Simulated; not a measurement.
# Li2B2O4, r2SCAN: a self-consistent calculation at fixed positions

Program: an electronic-structure code (development build), plane waves with its own PAW datasets. The cell is strained, with displaced atoms. It was generated, and needn't be a real material. It carries a charge of -1 e.

## Input

Lengths are in Å, energies in eV and positions fractional. Keys for the starting density, mixing and convergence are left out.

```yaml
crystal:
  lattice:
    - [-0.013906, 4.279983, 0.033452]
    - [4.188662, -0.013906, 0.022582]
    - [2.069857, 2.107084, -3.19996]
  atoms:
    - { symbol: Li, position: [0.495186, 0.488252, 0.01994] }
    - { symbol: Li, position: [0.249145, 0.745936, 0.48931] }
    - { symbol: B, position: [0.037575, 0.010862, 0.983702] }
    - { symbol: B, position: [0.740464, 0.260035, 0.518981] }
    - { symbol: O, position: [0.348415, 0.258273, 0.766079] }
    - { symbol: O, position: [0.73045, 0.128803, 0.242179] }
    - { symbol: O, position: [0.893931, 0.963307, 0.736293] }
    - { symbol: O, position: [0.00314, 0.5924, 0.285645] }
kpoints:
  mp_grid: { grid: [5, 5, 6], shift: [0.5, 0.0, 0.0] }
magnetization:
  spin_polarized: false
scf:
  occupations: { method: fermi_dirac }
  lower_state_search: "off"
hamiltonian:
  pseudopotentials: { kind: paw }
  xc: r2scan
total_charge: -1
basis:
  ecutwfc: 500
```

## Result

- Free energy: -2992.4952 eV per cell, -374.0619 eV per atom (its zero depends on the PAW datasets)
- Energy extrapolated to zero smearing: -2992.4610 eV per cell
- Valence electrons: 37
- k-points at the start of the run: 76
- Spin: not polarised

Electrons near each atom are the smooth valence density's integral over a sphere (radii in Å: Li 1.40, B 1.15, O 0.95). The spheres may overlap, only waves up to 11 Å⁻¹ are summed, and the values aren't ionic charges.

| Atom | Electrons |
|---|---|
| Li 1 | 3.74 |
| Li 2 | 3.93 |
| B 3 | 5.36 |
| B 4 | 5.15 |
| O 5 | 6.21 |
| O 6 | 5.99 |
| O 7 | 5.99 |
| O 8 | 6.12 |

Long-wave Fourier components of the smooth valence density, as the integral over the cell of the density times exp(-iG·r), in electrons:

| h k l | d, Å | Re | Im |
|---|---|---|---|
| 1 0 0 | 3.593 | 4.66 | 2.86 |
| 1 0 1 | 3.541 | 3.18 | -2.96 |
| 0 1 0 | 3.531 | 3.09 | -4.24 |
| 0 1 1 | 3.496 | 3.24 | 3.29 |
| 0 0 1 | 3.228 | -0.74 | 0.03 |
| 1 -1 0 | 3.003 | 0.38 | -0.57 |
| 1 1 1 | 2.983 | 0.08 | -0.65 |
| 1 1 0 | 2.212 | 3.08 | 9.57 |
| 1 -1 -1 | 2.202 | 4.22 | -11.6 |
| 1 -1 1 | 2.195 | 5.59 | 11.7 |
| 1 1 2 | 2.171 | 4.62 | -11.7 |
| 2 0 1 | 2.140 | -4.35 | -0.58 |
| 0 2 1 | 2.094 | -4.82 | -1.05 |
| 1 0 -1 | 1.935 | -5.52 | 2.39 |

This state isn't known to be the ground state.
